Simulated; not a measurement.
# CrBr6K2, PBE: a self-consistent calculation at fixed positions

Program: an electronic-structure code (development build), plane waves with its own PAW datasets. The cell is a known structure type with other elements put in, then strained and with its atoms displaced. It was generated, and needn't be a real material.

## Input

Lengths are in Å, energies in eV and positions fractional. Keys for the starting density, mixing and convergence are left out.

```yaml
crystal:
  lattice:
    - [0.004089, 5.323244, 5.204524]
    - [5.268165, 0.033711, 5.174902]
    - [5.330826, 5.356283, -0.02895]
  atoms:
    - { symbol: Cr, position: [0.995659, 0.005281, 0.98969] }
    - { symbol: Br, position: [0.777133, 0.223588, 0.239678] }
    - { symbol: Br, position: [0.240616, 0.753725, 0.244981] }
    - { symbol: Br, position: [0.242102, 0.75044, 0.760595] }
    - { symbol: Br, position: [0.780372, 0.241651, 0.754223] }
    - { symbol: Br, position: [0.24208, 0.22773, 0.761955] }
    - { symbol: Br, position: [0.767311, 0.757129, 0.232265] }
    - { symbol: K, position: [0.262358, 0.246046, 0.24273] }
    - { symbol: K, position: [0.735092, 0.752852, 0.762842] }
kpoints:
  mp_grid: { grid: [3, 3, 3], shift: [0.0, 0.0, 0.0] }
magnetization:
  spin_polarized: false
scf:
  occupations: { method: fermi_dirac }
  lower_state_search: "off"
hamiltonian:
  pseudopotentials: { kind: paw }
  xc: pbe
basis:
  ecutwfc: 420
```

## Result

- Free energy: -23161.5474 eV per cell, -2573.5053 eV per atom (its zero depends on the PAW datasets)
- Energy extrapolated to zero smearing: -23161.3746 eV per cell
- Valence electrons: 74
- k-points at the start of the run: 14
- Spin: not polarised

Electrons near each atom are the smooth valence density's integral over a sphere (radii in Å: Cr 1.40, Br 1.40, K 1.40). The spheres may overlap, only waves up to 11 Å⁻¹ are summed, and the values aren't ionic charges.

| Atom | Electrons |
|---|---|
| Cr 1 | 13.21 |
| Br 2 | 6.05 |
| Br 3 | 6.03 |
| Br 4 | 6.04 |
| Br 5 | 6.08 |
| Br 6 | 6.06 |
| Br 7 | 6.05 |
| K 8 | 7.78 |
| K 9 | 7.78 |

Long-wave Fourier components of the smooth valence density, as its integral over the cell times exp(-iG·r), in electrons:

| h k l | d, Å | Re | Im |
|---|---|---|---|
| 0 0 1 | 6.138 | 15.4 | 0.74 |
| 1 1 1 | 6.092 | 15.0 | 0.65 |
| 1 0 0 | 6.088 | 14.6 | 0.05 |
| 0 1 0 | 6.042 | 15.1 | -0.18 |
| 1 0 1 | 5.323 | 8.45 | 1.14 |
| 0 1 1 | 5.297 | 8.53 | 0.61 |
| 1 1 0 | 5.204 | 8.46 | -0.73 |
| 1 1 2 | 3.778 | 14.3 | 1.67 |
| 1 0 -1 | 3.733 | 14.3 | 0.22 |
| 1 -1 0 | 3.731 | 14.5 | 1.84 |
| 2 1 1 | 3.721 | 14.5 | 1.45 |
| 0 1 -1 | 3.721 | 14.3 | -0.47 |
| 1 2 1 | 3.692 | 14.4 | -1.47 |
| 1 0 2 | 3.216 | 8.76 | 1.63 |

This state isn't known to be the ground state.
